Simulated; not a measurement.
# Ga2F8O4Li2, a composed functional: a self-consistent calculation at fixed positions

Program: an electronic-structure code (development build), plane waves with its own PAW datasets. The cell is a known structure type with other elements put in, at an estimated volume. It was generated, and needn't be a real material.

## Input

Lengths are in Å, energies in eV and positions fractional. Keys for the starting density, mixing and convergence are left out.

```yaml
crystal:
  lattice:
    - [4.757374, 0.0, 0.0]
    - [0.0, 4.757374, 0.0]
    - [0.0, 0.0, 8.937059]
  atoms:
    - { symbol: Ga, position: [0.0, 0.5, 0.77478] }
    - { symbol: Ga, position: [0.5, 0.0, 0.22522] }
    - { symbol: F, position: [0.2239, 0.2761, 0.2565] }
    - { symbol: F, position: [0.2761, 0.7761, 0.7435] }
    - { symbol: F, position: [0.7761, 0.7239, 0.2565] }
    - { symbol: F, position: [0.7239, 0.2239, 0.7435] }
    - { symbol: F, position: [0.1851, 0.3149, 0.5975] }
    - { symbol: F, position: [0.3149, 0.8149, 0.4025] }
    - { symbol: F, position: [0.8149, 0.6851, 0.5975] }
    - { symbol: F, position: [0.6851, 0.1851, 0.4025] }
    - { symbol: O, position: [0.1926, 0.3074, 0.896] }
    - { symbol: O, position: [0.3074, 0.8074, 0.104] }
    - { symbol: O, position: [0.8074, 0.6926, 0.896] }
    - { symbol: O, position: [0.6926, 0.1926, 0.104] }
    - { symbol: Li, position: [0.0, 0.5, 0.4148] }
    - { symbol: Li, position: [0.5, 0.0, 0.5852] }
kpoints:
  mp_grid: { grid: [4, 4, 2], shift: [0.0, 0.0, 0.5] }
magnetization:
  spin_polarized: false
scf:
  occupations: { method: fermi_dirac }
  lower_state_search: "off"
hamiltonian:
  pseudopotentials: { kind: paw }
  xc: { exchange: pbe, correlation: lyp }
basis:
  ecutwfc: 420
```

## Result

- Free energy: -16706.0221 eV per cell, -1044.1264 eV per atom (its zero depends on the PAW datasets)
- Energy extrapolated to zero smearing: -16705.5316 eV per cell
- Valence electrons: 112
- k-points at the start of the run: 6
- Spin: not polarised

Electrons near each atom are the smooth valence density's integral over a sphere (radii in Å: Ga 1.40, F 0.96, O 0.95, Li 1.40). The spheres may overlap, only waves up to 11 Å⁻¹ are summed, and the values aren't ionic charges.

| Atom | Electrons |
|---|---|
| Ga 1 | 14.22 |
| Ga 2 | 14.22 |
| F 3 | 6.60 |
| F 4 | 6.60 |
| F 5 | 6.60 |
| F 6 | 6.60 |
| F 7 | 6.61 |
| F 8 | 6.61 |
| F 9 | 6.61 |
| F 10 | 6.61 |
| O 11 | 5.33 |
| O 12 | 5.33 |
| O 13 | 5.33 |
| O 14 | 5.33 |
| Li 15 | 3.12 |
| Li 16 | 3.12 |

Long-wave Fourier components of the smooth valence density, as its integral over the cell times exp(-iG·r), in electrons:

| h k l | d, Å | Re | Im |
|---|---|---|---|
| 0 0 1 | 8.937 | -6.02 | 0.00 |
| 0 0 2 | 4.468 | -28.9 | 0.00 |
| 0 1 1 | 4.199 | 0.00 | -24.0 |
| 0 1 -1 | 4.199 | 0.00 | 24.0 |
| 1 0 1 | 4.199 | 0.00 | 24.0 |
| 1 0 -1 | 4.199 | 0.00 | -24.0 |
| 1 1 0 | 3.364 | -29.1 | 0.00 |
| 1 -1 0 | 3.364 | -29.1 | 0.00 |
| 0 1 2 | 3.257 | 0.00 | -7.04 |
| 0 1 -2 | 3.257 | 0.00 | 7.04 |
| 1 0 2 | 3.257 | 0.00 | 7.04 |
| 1 0 -2 | 3.257 | 0.00 | -7.04 |
| 1 1 1 | 3.148 | 1.52 | 1.46 |
| 1 1 -1 | 3.148 | 1.52 | -1.46 |

This state isn't known to be the ground state.
